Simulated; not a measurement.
# F4S4Hg6, r2SCAN: a self-consistent calculation at fixed positions

Program: an electronic-structure code (development build), plane waves with its own PAW datasets. The cell is a slab in vacuum. It was generated, and needn't be a real material.

## Input

Lengths are in Å, energies in eV and positions fractional. Keys for the starting density, mixing and convergence are left out.

```yaml
crystal:
  lattice:
    - [6.871936, 0.0, 0.0]
    - [-2.281615, 6.463444, 0.0]
    - [0.0, 0.0, 22.07440541]
  atoms:
    - { symbol: F, position: [0.657362, 0.671703, 0.5925941] }
    - { symbol: F, position: [0.399322, 0.892261, 0.42722068] }
    - { symbol: F, position: [0.011807, 0.109872, 0.56978012] }
    - { symbol: F, position: [0.851494, 0.277952, 0.44399363] }
    - { symbol: S, position: [0.38881, 0.395401, 0.46038369] }
    - { symbol: S, position: [0.134946, 0.646288, 0.55208448] }
    - { symbol: S, position: [0.529216, 0.10519, 0.57037738] }
    - { symbol: S, position: [0.855642, 0.787537, 0.4497964] }
    - { symbol: Hg, position: [0.19147, 0.510067, 0.4034033] }
    - { symbol: Hg, position: [0.261073, 0.448194, 0.61493867] }
    - { symbol: Hg, position: [0.134968, 0.075267, 0.46677339] }
    - { symbol: Hg, position: [0.811049, 0.403264, 0.55109594] }
    - { symbol: Hg, position: [0.558589, 0.313057, 0.38506133] }
    - { symbol: Hg, position: [0.661458, 0.906601, 0.51336083] }
kpoints:
  mp_grid: { grid: [3, 3, 1], shift: [0.5, 0.5, 0.0] }
magnetization:
  spin_polarized: false
scf:
  occupations: { method: fermi_dirac }
  lower_state_search: "off"
hamiltonian:
  pseudopotentials: { kind: paw }
  xc: r2scan
efield:
  axis: 3
  dipole_correction: true
  amplitude: 0.065
basis:
  ecutwfc: 500
```

## Result

- Free energy: -89821.6126 eV per cell, -6415.8295 eV per atom (its zero depends on the PAW datasets)
- Energy extrapolated to zero smearing: -89821.5130 eV per cell
- Valence electrons: 172
- k-points at the start of the run: 5
- Spin: not polarised

Electrons near each atom are the smooth valence density's integral over a sphere (radii in Å: F 0.96, S 1.32, Hg 1.40). The spheres may overlap, only waves up to 11 Å⁻¹ are summed, and the values aren't ionic charges.

| Atom | Electrons |
|---|---|
| F 1 | 6.64 |
| F 2 | 6.63 |
| F 3 | 6.65 |
| F 4 | 6.65 |
| S 5 | 5.71 |
| S 6 | 5.34 |
| S 7 | 5.38 |
| S 8 | 5.46 |
| Hg 9 | 18.58 |
| Hg 10 | 18.44 |
| Hg 11 | 18.71 |
| Hg 12 | 18.68 |
| Hg 13 | 18.58 |
| Hg 14 | 18.75 |

Long-wave Fourier components of the smooth valence density, as its integral over the cell times exp(-iG·r), in electrons:

| h k l | d, Å | Re | Im |
|---|---|---|---|
| 0 0 1 | 22.074 | -151 | -4.97 |
| 0 0 2 | 11.037 | 97.7 | 7.47 |
| 0 0 3 | 7.358 | -34.2 | -6.45 |
| 1 0 0 | 6.480 | -3.10 | -4.89 |
| 0 1 0 | 6.463 | -20.7 | -27.0 |
| 1 0 1 | 6.218 | -4.58 | 6.75 |
| 1 0 -1 | 6.218 | 4.16 | -5.63 |
| 0 1 1 | 6.203 | 5.07 | 18.5 |
| 0 1 -1 | 6.203 | 18.7 | 24.9 |
| 1 -1 0 | 5.603 | 1.65 | 19.1 |
| 1 0 2 | 5.588 | 19.2 | 1.46 |
| 1 0 -2 | 5.588 | -3.44 | 18.4 |
| 0 1 2 | 5.577 | 19.8 | -2.68 |
| 0 1 -2 | 5.577 | -0.01 | -14.2 |

This state isn't known to be the ground state.
